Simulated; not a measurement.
# PtRb2F6, a composed functional: a self-consistent calculation at fixed positions

Program: an electronic-structure code (development build), plane waves with its own PAW datasets. The cell is a known structure type with other elements put in, at an estimated volume. It was generated, and needn't be a real material.

## Input

Lengths are in Å, energies in eV and positions fractional. Keys for the starting density, mixing and convergence are left out.

```yaml
crystal:
  lattice:
    - [0.0, 4.409859, 4.409859]
    - [4.409859, 0.0, 4.409859]
    - [4.409859, 4.409859, 0.0]
  atoms:
    - { symbol: Pt, position: [0.0, 0.0, 0.0] }
    - { symbol: Rb, position: [0.25, 0.25, 0.25] }
    - { symbol: Rb, position: [0.75, 0.75, 0.75] }
    - { symbol: F, position: [0.76, 0.24, 0.24] }
    - { symbol: F, position: [0.24, 0.76, 0.24] }
    - { symbol: F, position: [0.24, 0.76, 0.76] }
    - { symbol: F, position: [0.76, 0.24, 0.76] }
    - { symbol: F, position: [0.24, 0.24, 0.76] }
    - { symbol: F, position: [0.76, 0.76, 0.24] }
kpoints:
  mp_grid: { grid: [4, 4, 4], shift: [0.0, 0.0, 0.0] }
magnetization:
  spin_polarized: false
scf:
  occupations: { method: fermi_dirac }
  lower_state_search: "off"
hamiltonian:
  pseudopotentials: { kind: paw }
  xc:
    exchange: { pbe: { weight: 1.0, kappa: 0.661, mu: 0.2421 } }
    correlation: pbe
basis:
  ecutwfc: 420
```

## Result

- Free energy: -23963.5387 eV per cell, -2662.6154 eV per atom (its zero depends on the PAW datasets)
- Energy extrapolated to zero smearing: -23963.5385 eV per cell
- Valence electrons: 78
- k-points at the start of the run: 8
- Spin: not polarised

Electrons near each atom are the smooth valence density's integral over a sphere (radii in Å: Pt 1.40, Rb 1.40, F 0.96). The spheres may overlap, only waves up to 11 Å⁻¹ are summed, and the values aren't ionic charges.

| Atom | Electrons |
|---|---|
| Pt 1 | 16.63 |
| Rb 2 | 7.44 |
| Rb 3 | 7.44 |
| F 4 | 6.60 |
| F 5 | 6.60 |
| F 6 | 6.60 |
| F 7 | 6.60 |
| F 8 | 6.60 |
| F 9 | 6.60 |

Long-wave Fourier components of the smooth valence density, as the integral over the cell of the density times exp(-iG·r), in electrons:

| h k l | d, Å | Re | Im |
|---|---|---|---|
| 0 0 1 | 5.092 | 16.9 | 0.00 |
| 0 1 0 | 5.092 | 16.9 | 0.00 |
| 1 0 0 | 5.092 | 16.9 | 0.00 |
| 1 1 1 | 5.092 | 16.9 | 0.00 |
| 0 1 1 | 4.410 | 14.3 | 0.00 |
| 1 0 1 | 4.410 | 14.3 | 0.00 |
| 1 1 0 | 4.410 | 14.3 | 0.00 |
| 0 1 -1 | 3.118 | 8.71 | 0.00 |
| 1 0 -1 | 3.118 | 8.71 | 0.00 |
| 1 1 2 | 3.118 | 8.71 | 0.00 |
| 1 2 1 | 3.118 | 8.71 | 0.00 |
| 1 -1 0 | 3.118 | 8.71 | 0.00 |
| 2 1 1 | 3.118 | 8.71 | 0.00 |
| 0 1 2 | 2.659 | 8.80 | 0.00 |

This state isn't known to be the ground state.
